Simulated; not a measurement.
# Lu2As2O8, PBE: a self-consistent calculation at fixed positions

Program: an electronic-structure code (development build), plane waves with its own PAW datasets. The cell is disordered. It was generated, and needn't be a real material.

## Input

Lengths are in Å, energies in eV and positions fractional. Keys for the starting density, mixing and convergence are left out.

```yaml
crystal:
  lattice:
    - [5.19144, -0.794778, 1.378241]
    - [-0.230694, 5.583075, 0.315442]
    - [-0.877126, 0.446621, 5.063713]
  atoms:
    - { symbol: Lu, position: [0.777775, 0.793205, 0.766499] }
    - { symbol: Lu, position: [0.033802, 0.492165, 0.284199] }
    - { symbol: As, position: [0.292195, 0.930172, 0.910238] }
    - { symbol: As, position: [0.665127, 0.256698, 0.915274] }
    - { symbol: O, position: [0.362089, 0.461681, 0.890571] }
    - { symbol: O, position: [0.048593, 0.446718, 0.789833] }
    - { symbol: O, position: [0.032837, 0.02108, 0.327269] }
    - { symbol: O, position: [0.228073, 0.850377, 0.521654] }
    - { symbol: O, position: [0.016447, 0.148536, 0.989925] }
    - { symbol: O, position: [0.29226, 0.188364, 0.531001] }
    - { symbol: O, position: [0.421619, 0.063846, 0.258316] }
    - { symbol: O, position: [0.637381, 0.169944, 0.495056] }
kpoints:
  mp_grid: { grid: [4, 4, 4], shift: [0.0, 0.0, 0.5] }
magnetization:
  spin_polarized: false
scf:
  occupations: { method: fermi_dirac }
  lower_state_search: "off"
hamiltonian:
  pseudopotentials: { kind: paw }
  xc: pbe
basis:
  ecutwfc: 420
```

## Result

- Free energy: -43694.2333 eV per cell, -3641.1861 eV per atom (its zero depends on the PAW datasets)
- Energy extrapolated to zero smearing: -43694.1155 eV per cell
- Valence electrons: 128
- k-points at the start of the run: 32
- Spin: not polarised

Electrons near each atom are the smooth valence density's integral over a sphere (radii in Å: Lu 1.40, As 1.40, O 0.95). The spheres may overlap, only waves up to 11 Å⁻¹ are summed, and the values aren't ionic charges.

| Atom | Electrons |
|---|---|
| Lu 1 | 22.74 |
| Lu 2 | 22.64 |
| As 3 | 14.14 |
| As 4 | 14.18 |
| O 5 | 5.47 |
| O 6 | 5.50 |
| O 7 | 5.43 |
| O 8 | 5.50 |
| O 9 | 5.53 |
| O 10 | 5.41 |
| O 11 | 5.49 |
| O 12 | 5.43 |

Long-wave Fourier components of the smooth valence density, as its integral over the cell times exp(-iG·r), in electrons:

| h k l | d, Å | Re | Im |
|---|---|---|---|
| 0 1 0 | 5.439 | 6.40 | -3.40 |
| 1 0 0 | 5.322 | 18.2 | -1.24 |
| 0 0 1 | 5.074 | 11.4 | 14.1 |
| 1 -1 0 | 4.213 | -16.4 | -10.5 |
| 0 1 1 | 4.058 | -15.0 | 10.4 |
| 1 0 1 | 3.875 | -25.6 | -12.4 |
| 1 0 -1 | 3.499 | 13.2 | 20.4 |
| 1 1 0 | 3.495 | -22.6 | 5.43 |
| 0 1 -1 | 3.439 | 16.6 | -16.2 |
| 1 -1 -1 | 3.318 | -3.05 | -24.4 |
| 1 -1 1 | 3.170 | 2.03 | 25.0 |
| 1 1 1 | 3.143 | 5.92 | -1.87 |
| 0 2 0 | 2.720 | 4.95 | 12.3 |
| 1 1 -1 | 2.671 | 14.6 | -8.94 |

This state isn't known to be the ground state.
